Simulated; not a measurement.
# S4NbSn2, PBE: a self-consistent calculation at fixed positions

Program: an electronic-structure code (development build), plane waves with its own PAW datasets. The cell is a crystal's, with a point defect. It was generated, and needn't be a real material.

## Input

Lengths are in Å, energies in eV and positions fractional. Keys for the starting density, mixing and convergence are left out.

```yaml
crystal:
  lattice:
    - [3.333449, 0.038624, -0.002675]
    - [-1.633275, 2.795883, 0.014476]
    - [-0.013979, 0.079276, 17.594257]
  atoms:
    - { symbol: S, position: [0.015888, 0.003105, 0.158014] }
    - { symbol: S, position: [0.024956, 0.011356, 0.659401] }
    - { symbol: S, position: [0.045125, 0.041084, 0.336563] }
    - { symbol: S, position: [0.981834, 0.002136, 0.840676] }
    - { symbol: Nb, position: [0.640125, 0.313303, 0.751401] }
    - { symbol: Sn, position: [0.010234, 0.997892, 0.004255] }
    - { symbol: Sn, position: [0.030298, 0.033839, 0.50252] }
kpoints:
  mp_grid: { grid: [6, 6, 1], shift: [0.0, 0.0, 0.5] }
magnetization:
  spin_polarized: false
scf:
  occupations: { method: cold, width: 0.0236 }
  lower_state_search: "off"
hamiltonian:
  pseudopotentials: { kind: paw }
  xc: pbe
basis:
  ecutwfc: 420
```

## Result

- Free energy: -20210.0834 eV per cell, -2887.1548 eV per atom (its zero depends on the PAW datasets)
- Energy extrapolated to zero smearing: -20210.0837 eV per cell
- Valence electrons: 65
- k-points at the start of the run: 20
- Spin: not polarised

Electrons near each atom are the smooth valence density's integral over a sphere (radii in Å: S 1.32, Nb 1.40, Sn 1.40). The spheres may overlap, only waves up to 11 Å⁻¹ are summed, and the values aren't ionic charges.

| Atom | Electrons |
|---|---|
| S 1 | 4.85 |
| S 2 | 5.48 |
| S 3 | 4.79 |
| S 4 | 5.50 |
| Nb 5 | 11.53 |
| Sn 6 | 12.09 |
| Sn 7 | 12.07 |

Long-wave Fourier components of the smooth valence density, as its integral over the cell times exp(-iG·r), in electrons:

| h k l | d, Å | Re | Im |
|---|---|---|---|
| 0 0 1 | 17.594 | 0.28 | 12.5 |
| 0 0 2 | 8.797 | 4.55 | -1.04 |
| 0 0 3 | 5.865 | -0.25 | -10.8 |
| 0 0 4 | 4.398 | 19.8 | -2.42 |
| 0 0 5 | 3.519 | -0.21 | 7.13 |
| 0 0 6 | 2.932 | 18.8 | -1.19 |
| 1 0 0 | 2.898 | 20.9 | 2.04 |
| 1 0 1 | 2.861 | -5.37 | -2.35 |
| 1 0 -1 | 2.858 | 5.78 | 5.49 |
| 1 -1 0 | 2.839 | 21.7 | -6.20 |
| 0 1 0 | 2.814 | 21.7 | -8.13 |
| 1 -1 -1 | 2.805 | -5.24 | 2.22 |
| 1 -1 1 | 2.800 | 5.26 | -3.43 |
| 0 1 1 | 2.783 | 5.67 | -0.28 |

This state isn't known to be the ground state.
